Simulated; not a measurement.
# Sb8Ta4, a composed functional: a self-consistent calculation at fixed positions

Program: an electronic-structure code (development build), plane waves with its own PAW datasets. The cell is a known structure type with other elements put in, then strained and with its atoms displaced. It was generated, and needn't be a real material.

## Input

Lengths are in Å, energies in eV and positions fractional. Keys for the starting density, mixing and convergence are left out.

```yaml
crystal:
  lattice:
    - [5.881613, -0.072643, 0.096769]
    - [-3.003717, 5.217304, -0.058175]
    - [0.158407, -0.018505, 9.824047]
  atoms:
    - { symbol: Sb, position: [0.867042, 0.736099, 0.251722] }
    - { symbol: Sb, position: [0.111618, 0.722902, 0.727725] }
    - { symbol: Sb, position: [0.346695, 0.214673, 0.233938] }
    - { symbol: Sb, position: [0.194037, 0.361455, 0.774201] }
    - { symbol: Sb, position: [0.833126, 0.216529, 0.256375] }
    - { symbol: Sb, position: [0.657362, 0.908729, 0.764062] }
    - { symbol: Ta, position: [0.337537, 0.665585, 0.060983] }
    - { symbol: Ta, position: [0.685709, 0.373083, 0.543049] }
    - { symbol: Ta, position: [0.316371, 0.66521, 0.414314] }
    - { symbol: Ta, position: [0.698483, 0.391344, 0.937269] }
    - { symbol: Sb, position: [0.014125, 0.002225, 0.985317] }
    - { symbol: Sb, position: [0.9964, 0.981723, 0.494879] }
kpoints:
  mp_grid: { grid: [4, 4, 2], shift: [0.5, 0.5, 0.0] }
magnetization:
  spin_polarized: false
scf:
  occupations: { method: fermi_dirac }
  lower_state_search: "off"
hamiltonian:
  pseudopotentials: { kind: paw }
  xc:
    exchange: { pbe: { weight: 1.0, kappa: 0.923, mu: 0.1199 } }
    correlation: pbesol
basis:
  ecutwfc: 420
```

## Result

- Free energy: -90439.1182 eV per cell, -7536.5932 eV per atom (its zero depends on the PAW datasets)
- Energy extrapolated to zero smearing: -90438.9430 eV per cell
- Valence electrons: 172
- k-points at the start of the run: 16
- Spin: not polarised

Electrons near each atom are the smooth valence density's integral over a sphere (radii in Å: Sb 1.40, Ta 1.40). The spheres may overlap, only waves up to 11 Å⁻¹ are summed, and the values aren't ionic charges.

| Atom | Electrons |
|---|---|
| Sb 1 | 13.21 |
| Sb 2 | 13.31 |
| Sb 3 | 13.15 |
| Sb 4 | 13.27 |
| Sb 5 | 13.11 |
| Sb 6 | 13.12 |
| Ta 7 | 10.71 |
| Ta 8 | 10.73 |
| Ta 9 | 10.71 |
| Ta 10 | 10.75 |
| Sb 11 | 13.14 |
| Sb 12 | 13.12 |

Long-wave Fourier components of the smooth valence density, as its integral over the cell times exp(-iG·r), in electrons:

| h k l | d, Å | Re | Im |
|---|---|---|---|
| 0 0 1 | 9.820 | 2.40 | -2.25 |
| 0 1 0 | 5.180 | 3.79 | 2.67 |
| 1 -1 0 | 5.167 | 10.4 | 1.46 |
| 1 0 0 | 5.060 | 21.9 | 0.66 |
| 0 0 2 | 4.910 | -19.6 | 7.88 |
| 1 -1 1 | 4.630 | -6.44 | -3.26 |
| 0 1 -1 | 4.588 | 8.04 | 0.06 |
| 0 1 1 | 4.575 | -9.08 | -6.28 |
| 1 0 1 | 4.547 | 1.90 | -0.90 |
| 1 -1 -1 | 4.517 | 14.6 | 11.3 |
| 1 0 -1 | 4.450 | -7.40 | -4.33 |
| 1 -1 2 | 3.614 | 0.18 | -6.76 |
| 1 0 2 | 3.571 | -2.81 | 3.47 |
| 0 1 -2 | 3.569 | 0.32 | 2.60 |

This state isn't known to be the ground state.
